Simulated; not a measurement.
# Re8Bi4, PBE: a self-consistent calculation at fixed positions

Program: an electronic-structure code (development build), plane waves with its own PAW datasets. The cell is a known structure type with other elements put in, then strained and with its atoms displaced. It was generated, and needn't be a real material.

## Input

Lengths are in Å, energies in eV and positions fractional. Keys for the starting density, mixing and convergence are left out.

```yaml
crystal:
  lattice:
    - [5.840006, -0.004173, 0.053291]
    - [-2.923617, 5.004754, -0.025919]
    - [0.083973, 0.001322, 9.207152]
  atoms:
    - { symbol: Re, position: [0.014804, 0.032501, 0.003115] }
    - { symbol: Re, position: [0.988758, 0.97034, 0.502839] }
    - { symbol: Bi, position: [0.335069, 0.674536, 0.075973] }
    - { symbol: Bi, position: [0.708269, 0.34615, 0.555952] }
    - { symbol: Bi, position: [0.335204, 0.65834, 0.420939] }
    - { symbol: Bi, position: [0.658665, 0.352998, 0.928905] }
    - { symbol: Re, position: [0.821171, 0.67214, 0.25079] }
    - { symbol: Re, position: [0.183669, 0.874816, 0.730244] }
    - { symbol: Re, position: [0.294327, 0.109022, 0.234314] }
    - { symbol: Re, position: [0.127023, 0.304794, 0.745299] }
    - { symbol: Re, position: [0.838171, 0.170242, 0.257008] }
    - { symbol: Re, position: [0.69431, 0.844866, 0.758372] }
kpoints:
  mp_grid: { grid: [4, 4, 2], shift: [0.5, 0.5, 0.5] }
magnetization:
  spin_polarized: false
scf:
  occupations: { method: cold, width: 0.0163 }
  lower_state_search: "off"
hamiltonian:
  pseudopotentials: { kind: paw }
  xc: pbe
basis:
  ecutwfc: 420
```

## Result

- Free energy: -136517.2100 eV per cell, -11376.4342 eV per atom (its zero depends on the PAW datasets)
- Energy extrapolated to zero smearing: -136517.2097 eV per cell
- Valence electrons: 180
- k-points at the start of the run: 16
- Spin: not polarised

Electrons near each atom are the smooth valence density's integral over a sphere (radii in Å: Re 1.40, Bi 1.40). The spheres may overlap, only waves up to 11 Å⁻¹ are summed, and the values aren't ionic charges.

| Atom | Electrons |
|---|---|
| Re 1 | 13.45 |
| Re 2 | 13.49 |
| Bi 3 | 12.72 |
| Bi 4 | 12.72 |
| Bi 5 | 12.72 |
| Bi 6 | 12.68 |
| Re 7 | 13.42 |
| Re 8 | 13.42 |
| Re 9 | 13.47 |
| Re 10 | 13.47 |
| Re 11 | 13.37 |
| Re 12 | 13.43 |

Long-wave Fourier components of the smooth valence density, as its integral over the cell times exp(-iG·r), in electrons:

| h k l | d, Å | Re | Im |
|---|---|---|---|
| 0 0 1 | 9.206 | -1.10 | -2.28 |
| 1 -1 0 | 5.046 | 14.8 | -0.52 |
| 1 0 0 | 5.040 | 20.0 | 1.93 |
| 0 1 0 | 5.003 | 18.7 | 0.62 |
| 0 0 2 | 4.603 | -17.2 | -2.57 |
| 1 -1 1 | 4.455 | 1.57 | 3.64 |
| 1 0 1 | 4.451 | -4.07 | -0.55 |
| 1 -1 -1 | 4.396 | 5.78 | -2.01 |
| 0 1 1 | 4.396 | 2.68 | -1.94 |
| 0 1 -1 | 4.395 | -1.21 | -5.40 |
| 1 0 -1 | 4.392 | -4.53 | -5.42 |
| 1 -1 2 | 3.428 | -6.77 | -0.07 |
| 1 0 2 | 3.426 | -10.9 | -2.65 |
| 0 1 2 | 3.388 | -8.88 | -5.49 |

This state isn't known to be the ground state.
